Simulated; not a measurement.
# O8K2Au2, r2SCAN: a self-consistent calculation at fixed positions

Program: an electronic-structure code (development build), plane waves with its own PAW datasets. The cell is a known structure type with other elements put in, then strained and with its atoms displaced. It was generated, and needn't be a real material.

## Input

Lengths are in Å, energies in eV and positions fractional. Keys for the starting density, mixing and convergence are left out.

```yaml
crystal:
  lattice:
    - [0.152679, 5.607983, -0.051429]
    - [5.670003, 0.152679, 0.157582]
    - [2.761651, 2.929184, -5.092937]
  atoms:
    - { symbol: O, position: [0.792064, 0.28132, 0.765332] }
    - { symbol: O, position: [0.281629, 0.42437, 0.755995] }
    - { symbol: O, position: [0.444416, 0.955324, 0.750765] }
    - { symbol: O, position: [0.956072, 0.792675, 0.749591] }
    - { symbol: O, position: [0.719102, 0.558097, 0.221511] }
    - { symbol: O, position: [0.223377, 0.717707, 0.21833] }
    - { symbol: O, position: [0.043802, 0.200332, 0.224537] }
    - { symbol: O, position: [0.533586, 0.0256, 0.255734] }
    - { symbol: K, position: [0.234073, 0.259602, 0.497011] }
    - { symbol: K, position: [0.782313, 0.753931, 0.50326] }
    - { symbol: Au, position: [0.513377, 0.003889, 0.985592] }
    - { symbol: Au, position: [0.969984, 0.509331, 0.003424] }
kpoints:
  mp_grid: { grid: [4, 4, 4], shift: [0.0, 0.0, 0.5] }
magnetization:
  spin_polarized: false
scf:
  occupations: { method: fermi_dirac, width: 0.0692 }
  lower_state_search: "off"
hamiltonian:
  pseudopotentials: { kind: paw }
  xc: r2scan
basis:
  ecutwfc: 500
```

## Result

- Free energy: -33933.2655 eV per cell, -2827.7721 eV per atom (its zero depends on the PAW datasets)
- Energy extrapolated to zero smearing: -33933.0952 eV per cell
- Valence electrons: 104
- k-points at the start of the run: 32
- Spin: not polarised

Electrons near each atom are the smooth valence density's integral over a sphere (radii in Å: O 0.95, K 1.40, Au 1.40). The spheres may overlap, only waves up to 11 Å⁻¹ are summed, and the values aren't ionic charges.

| Atom | Electrons |
|---|---|
| O 1 | 5.63 |
| O 2 | 5.49 |
| O 3 | 5.55 |
| O 4 | 5.65 |
| O 5 | 5.99 |
| O 6 | 5.57 |
| O 7 | 5.52 |
| O 8 | 5.54 |
| K 9 | 8.07 |
| K 10 | 8.06 |
| Au 11 | 18.90 |
| Au 12 | 19.61 |

Long-wave Fourier components of the smooth valence density, as its integral over the cell times exp(-iG·r), in electrons:

| h k l | d, Å | Re | Im |
|---|---|---|---|
| 0 0 1 | 5.139 | 20.0 | 1.36 |
| 0 1 0 | 5.081 | 1.49 | 0.69 |
| 1 0 1 | 4.962 | -1.44 | 3.22 |
| 1 0 0 | 4.875 | 2.12 | 3.10 |
| 0 1 1 | 4.839 | 0.89 | 1.98 |
| 1 1 1 | 4.094 | -25.1 | -4.17 |
| 1 -1 0 | 3.875 | -23.5 | -2.62 |
| 1 1 0 | 3.244 | -36.3 | -0.74 |
| 1 -1 1 | 3.178 | -33.6 | -2.53 |
| 1 1 2 | 3.162 | -34.7 | -0.92 |
| 1 -1 -1 | 3.017 | -33.5 | -1.41 |
| 0 1 -1 | 3.008 | -2.48 | -0.80 |
| 1 0 2 | 2.950 | 0.72 | -0.50 |
| 1 0 -1 | 2.896 | -0.52 | 3.65 |

This state isn't known to be the ground state.
